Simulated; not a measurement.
# Na2C4Ag2N4, PBE: a self-consistent calculation at fixed positions

Program: an electronic-structure code (development build), plane waves with its own PAW datasets. The cell is disordered. It was generated, and needn't be a real material.

## Input

Lengths are in Å, energies in eV and positions fractional. Keys for the starting density, mixing and convergence are left out.

```yaml
crystal:
  lattice:
    - [6.951585, 0.193964, 0.256867]
    - [0.027716, 5.359872, -0.948434]
    - [-0.092888, -0.73022, 6.574322]
  atoms:
    - { symbol: Na, position: [0.885551, 0.022754, 0.609464] }
    - { symbol: Na, position: [0.571226, 0.197747, 0.225819] }
    - { symbol: C, position: [0.98748, 0.488985, 0.518064] }
    - { symbol: C, position: [0.351982, 0.726708, 0.111278] }
    - { symbol: C, position: [0.271606, 0.987243, 0.43235] }
    - { symbol: C, position: [0.486412, 0.197327, 0.662846] }
    - { symbol: Ag, position: [0.054069, 0.18955, 0.11007] }
    - { symbol: Ag, position: [0.710677, 0.591808, 0.933372] }
    - { symbol: "N", position: [0.528785, 0.789494, 0.651131] }
    - { symbol: "N", position: [0.303016, 0.536694, 0.682995] }
    - { symbol: "N", position: [0.088329, 0.676165, 0.928951] }
    - { symbol: "N", position: [0.25742, 0.566355, 0.367436] }
kpoints:
  mp_grid: { grid: [3, 4, 3], shift: [0.5, 0.0, 0.0] }
magnetization:
  spin_polarized: false
scf:
  occupations: { method: fermi_dirac }
  lower_state_search: "off"
hamiltonian:
  pseudopotentials: { kind: paw }
  xc: pbe
basis:
  ecutwfc: 420
```

## Result

- Free energy: -20658.1128 eV per cell, -1721.5094 eV per atom (its zero depends on the PAW datasets)
- Energy extrapolated to zero smearing: -20657.9882 eV per cell
- Valence electrons: 92
- k-points at the start of the run: 19
- Spin: not polarised

Electrons near each atom are the smooth valence density's integral over a sphere (radii in Å: Na 1.40, C 1.06, Ag 1.40, N 1.02). The spheres may overlap, only waves up to 11 Å⁻¹ are summed, and the values aren't ionic charges.

| Atom | Electrons |
|---|---|
| Na 1 | 8.16 |
| Na 2 | 8.13 |
| C 3 | 2.95 |
| C 4 | 2.98 |
| C 5 | 2.98 |
| C 6 | 2.99 |
| Ag 7 | 17.73 |
| Ag 8 | 17.75 |
| N 9 | 4.17 |
| N 10 | 4.12 |
| N 11 | 4.19 |
| N 12 | 4.21 |

Long-wave Fourier components of the smooth valence density, as its integral over the cell times exp(-iG·r), in electrons:

| h k l | d, Å | Re | Im |
|---|---|---|---|
| 1 0 0 | 6.954 | 5.98 | 2.96 |
| 0 0 1 | 6.345 | 14.5 | -0.61 |
| 0 1 0 | 5.220 | -5.89 | -3.63 |
| 1 0 1 | 4.754 | -5.12 | 4.80 |
| 0 1 -1 | 4.741 | 7.53 | 7.81 |
| 1 0 -1 | 4.623 | 17.7 | 13.8 |
| 1 1 0 | 4.242 | 3.65 | -13.1 |
| 1 -1 0 | 4.110 | 9.74 | 7.26 |
| 1 1 -1 | 3.934 | -1.43 | -20.9 |
| 1 -1 1 | 3.901 | 14.8 | -1.76 |
| 0 1 1 | 3.567 | -28.3 | -7.41 |
| 2 0 0 | 3.477 | 4.57 | -12.0 |
| 1 1 1 | 3.224 | -5.78 | -23.4 |
| 0 0 2 | 3.172 | 7.70 | -14.6 |

This state isn't known to be the ground state.
